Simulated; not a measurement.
# Ag4Sm4, PBE: a self-consistent calculation at fixed positions

Program: an electronic-structure code (development build), plane waves with its own PAW datasets. The cell is a slab in vacuum. It was generated, and needn't be a real material.

## Input

Lengths are in Å, energies in eV and positions fractional. Keys for the starting density, mixing and convergence are left out.

```yaml
crystal:
  lattice:
    - [3.678901, 0.0, 0.0]
    - [0.040943, -3.697406, 0.0]
    - [0.0, 0.0, 29.46479825]
  atoms:
    - { symbol: Ag, position: [0.014775, 0.029251, 0.28847983] }
    - { symbol: Ag, position: [0.03111, 0.989025, 0.41300927] }
    - { symbol: Ag, position: [0.05123, 0.042017, 0.53152723] }
    - { symbol: Ag, position: [0.032222, 0.026218, 0.65196698] }
    - { symbol: Sm, position: [0.509368, 0.500103, 0.34918141] }
    - { symbol: Sm, position: [0.542128, 0.530799, 0.47230633] }
    - { symbol: Sm, position: [0.54803, 0.52149, 0.59239119] }
    - { symbol: Sm, position: [0.588401, 0.520431, 0.71152017] }
kpoints:
  mp_grid: { grid: [5, 5, 1], shift: [0.5, 0.5, 0.0] }
magnetization:
  spin_polarized: false
scf:
  occupations: { method: fermi_dirac }
  lower_state_search: "off"
hamiltonian:
  pseudopotentials: { kind: paw }
  xc: pbe
efield:
  axis: 3
  dipole_correction: true
basis:
  ecutwfc: 420
```

## Result

- Free energy: -63322.8217 eV per cell, -7915.3527 eV per atom (its zero depends on the PAW datasets)
- Energy extrapolated to zero smearing: -63321.1560 eV per cell
- Valence electrons: 140
- k-points at the start of the run: 13
- Spin: not polarised

Electrons near each atom are the smooth valence density's integral over a sphere (radii in Å: Ag 1.40, Sm 1.40). The spheres may overlap, only waves up to 11 Å⁻¹ are summed, and the values aren't ionic charges.

| Atom | Electrons |
|---|---|
| Ag 1 | 17.98 |
| Ag 2 | 18.12 |
| Ag 3 | 18.14 |
| Ag 4 | 18.16 |
| Sm 5 | 13.68 |
| Sm 6 | 13.73 |
| Sm 7 | 13.72 |
| Sm 8 | 13.70 |

Long-wave Fourier components of the smooth valence density, as its integral over the cell times exp(-iG·r), in electrons:

| h k l | d, Å | Re | Im |
|---|---|---|---|
| 0 0 1 | 29.465 | -92.1 | -0.56 |
| 0 0 2 | 14.732 | 5.18 | -1.04 |
| 0 0 3 | 9.822 | 29.5 | 2.41 |
| 0 0 4 | 7.366 | -3.65 | 0.29 |
| 0 0 5 | 5.893 | -19.1 | -4.65 |
| 0 0 6 | 4.911 | 5.26 | 2.86 |
| 0 0 7 | 4.209 | 13.7 | 6.86 |
| 0 1 0 | 3.697 | 15.8 | -3.07 |
| 0 0 8 | 3.683 | -6.96 | -15.3 |
| 1 0 0 | 3.679 | 17.4 | 0.17 |
| 0 1 1 | 3.669 | -11.5 | -10.7 |
| 0 1 -1 | 3.669 | -9.46 | 13.5 |
| 1 0 1 | 3.650 | -16.3 | -8.74 |
| 1 0 -1 | 3.650 | -5.49 | 12.7 |

This state isn't known to be the ground state.
